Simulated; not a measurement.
# H2Se, PBE: a self-consistent calculation at fixed positions

Program: an electronic-structure code (development build), plane waves with its own PAW datasets. The cell is a known structure type with other elements put in, at an estimated volume. It was generated, and needn't be a real material.

## Input

Lengths are in Å, energies in eV and positions fractional. Keys for the starting density, mixing and convergence are left out.

```yaml
crystal:
  lattice:
    - [0.0, 3.064661, 3.064661]
    - [3.064661, 0.0, 3.064661]
    - [3.064661, 3.064661, 0.0]
  atoms:
    - { symbol: H, position: [0.25, 0.25, 0.25] }
    - { symbol: H, position: [0.75, 0.75, 0.75] }
    - { symbol: Se, position: [0.0, 0.0, 0.0] }
kpoints:
  mp_grid: { grid: [5, 5, 5], shift: [0.0, 0.0, 0.0] }
magnetization:
  spin_polarized: false
scf:
  occupations: { method: gaussian, width: 0.0105 }
  lower_state_search: "off"
hamiltonian:
  pseudopotentials: { kind: paw }
  xc: pbe
basis:
  ecutwfc: 420
```

## Result

- Free energy: -5496.4320 eV per cell, -1832.1440 eV per atom (its zero depends on the PAW datasets)
- Energy extrapolated to zero smearing: -5496.4317 eV per cell
- Valence electrons: 18
- k-points at the start of the run: 10
- Spin: not polarised

Electrons near each atom are the smooth valence density's integral over a sphere (radii in Å: H 0.66, Se 1.40). The spheres may overlap, only waves up to 11 Å⁻¹ are summed, and the values aren't ionic charges.

| Atom | Electrons |
|---|---|
| H 1 | 0.39 |
| H 2 | 0.39 |
| Se 3 | 14.47 |

Long-wave Fourier components of the smooth valence density, as its integral over the cell times exp(-iG·r), in electrons:

| h k l | d, Å | Re | Im |
|---|---|---|---|
| 0 1 0 | 3.539 | 11.8 | 0.00 |
| 1 0 0 | 3.539 | 11.8 | 0.00 |
| 0 0 1 | 3.539 | 11.8 | 0.00 |
| 1 1 1 | 3.539 | 11.8 | 0.00 |
| 0 1 1 | 3.065 | 9.80 | 0.00 |
| 1 0 1 | 3.065 | 9.80 | 0.00 |
| 1 1 0 | 3.065 | 9.80 | 0.00 |
| 0 1 -1 | 2.167 | 9.04 | 0.00 |
| 1 0 -1 | 2.167 | 9.04 | 0.00 |
| 1 1 2 | 2.167 | 9.04 | 0.00 |
| 1 2 1 | 2.167 | 9.04 | 0.00 |
| 1 -1 0 | 2.167 | 9.04 | 0.00 |
| 2 1 1 | 2.167 | 9.04 | 0.00 |
| 0 1 2 | 1.848 | 7.18 | 0.00 |

This state isn't known to be the ground state.
